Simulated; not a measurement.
# Ge2As6Rb2, a composed functional: a self-consistent calculation at fixed positions

Program: an electronic-structure code (development build), plane waves with its own PAW datasets. The cell is a known structure type with other elements put in, then strained and with its atoms displaced. It was generated, and needn't be a real material.

## Input

Lengths are in Å, energies in eV and positions fractional. Keys for the starting density, mixing and convergence are left out.

```yaml
crystal:
  lattice:
    - [7.782391, 0.056116, 0.075915]
    - [0.048761, 6.701492, -0.08065]
    - [-1.536855, -0.076133, 5.330309]
  atoms:
    - { symbol: Ge, position: [0.131, 0.235201, 0.0729] }
    - { symbol: Ge, position: [0.880789, 0.754243, 0.936489] }
    - { symbol: As, position: [0.123798, 0.25768, 0.702015] }
    - { symbol: As, position: [0.881672, 0.748228, 0.334543] }
    - { symbol: As, position: [0.324656, 0.999729, 0.198284] }
    - { symbol: As, position: [0.671454, 0.509612, 0.809656] }
    - { symbol: As, position: [0.673358, 0.987697, 0.801349] }
    - { symbol: As, position: [0.331048, 0.500168, 0.196714] }
    - { symbol: Rb, position: [0.704672, 0.261617, 0.30285] }
    - { symbol: Rb, position: [0.277512, 0.758298, 0.654192] }
kpoints:
  mp_grid: { grid: [2, 2, 2], shift: [0, 0, 0] }
magnetization:
  spin_polarized: false
scf:
  occupations: { method: fermi_dirac }
hamiltonian:
  pseudopotentials: { kind: paw }
  xc:
    exchange: pbe
    correlation: pbe
    exx: { coeff: 0.185, omega: 0.206 }
basis:
  ecutwfc: 420
```

## Result

The hybrid ran on the mesh above. Its free energy and density were then corrected to a 3×3×4 mesh, by adding the change that a PBE run showed between the two meshes.

- Free energy: -44263.2668 eV per cell, -4426.3267 eV per atom (its zero depends on the PAW datasets)
- Valence electrons: 136
- k-points at the start of the run: 8
- Spin: not polarised

Electrons near each atom are the smooth valence density's integral over a sphere (radii in Å: Ge 1.40, As 1.40, Rb 1.40). The spheres may overlap, only waves up to 11 Å⁻¹ are summed, and the values aren't ionic charges.

| Atom | Electrons |
|---|---|
| Ge 1 | 13.62 |
| Ge 2 | 13.37 |
| As 3 | 14.12 |
| As 4 | 13.93 |
| As 5 | 14.00 |
| As 6 | 13.85 |
| As 7 | 13.91 |
| As 8 | 13.82 |
| Rb 9 | 7.53 |
| Rb 10 | 7.53 |

Long-wave Fourier components of the smooth valence density, as its integral over the cell times exp(-iG·r), in electrons:

| h k l | d, Å | Re | Im |
|---|---|---|---|
| 1 0 0 | 7.499 | 8.84 | -1.19 |
| 0 1 0 | 6.699 | 0.53 | 2.01 |
| 0 0 1 | 5.344 | 22.9 | -0.48 |
| 1 0 -1 | 5.035 | 23.4 | -1.41 |
| 1 1 0 | 5.014 | -22.2 | -0.38 |
| 1 -1 0 | 4.978 | 24.3 | -2.08 |
| 0 1 -1 | 4.228 | 0.08 | -3.05 |
| 0 1 1 | 4.129 | 1.43 | -2.97 |
| 1 1 -1 | 4.080 | -22.3 | 1.16 |
| 1 -1 -1 | 3.972 | 27.9 | -0.59 |
| 1 0 1 | 3.888 | -20.1 | 0.93 |
| 2 0 0 | 3.749 | -33.8 | -1.09 |
| 2 0 -1 | 3.548 | -46.6 | -2.59 |
| 1 -1 1 | 3.383 | 0.97 | 1.66 |

This state isn't known to be the ground state.
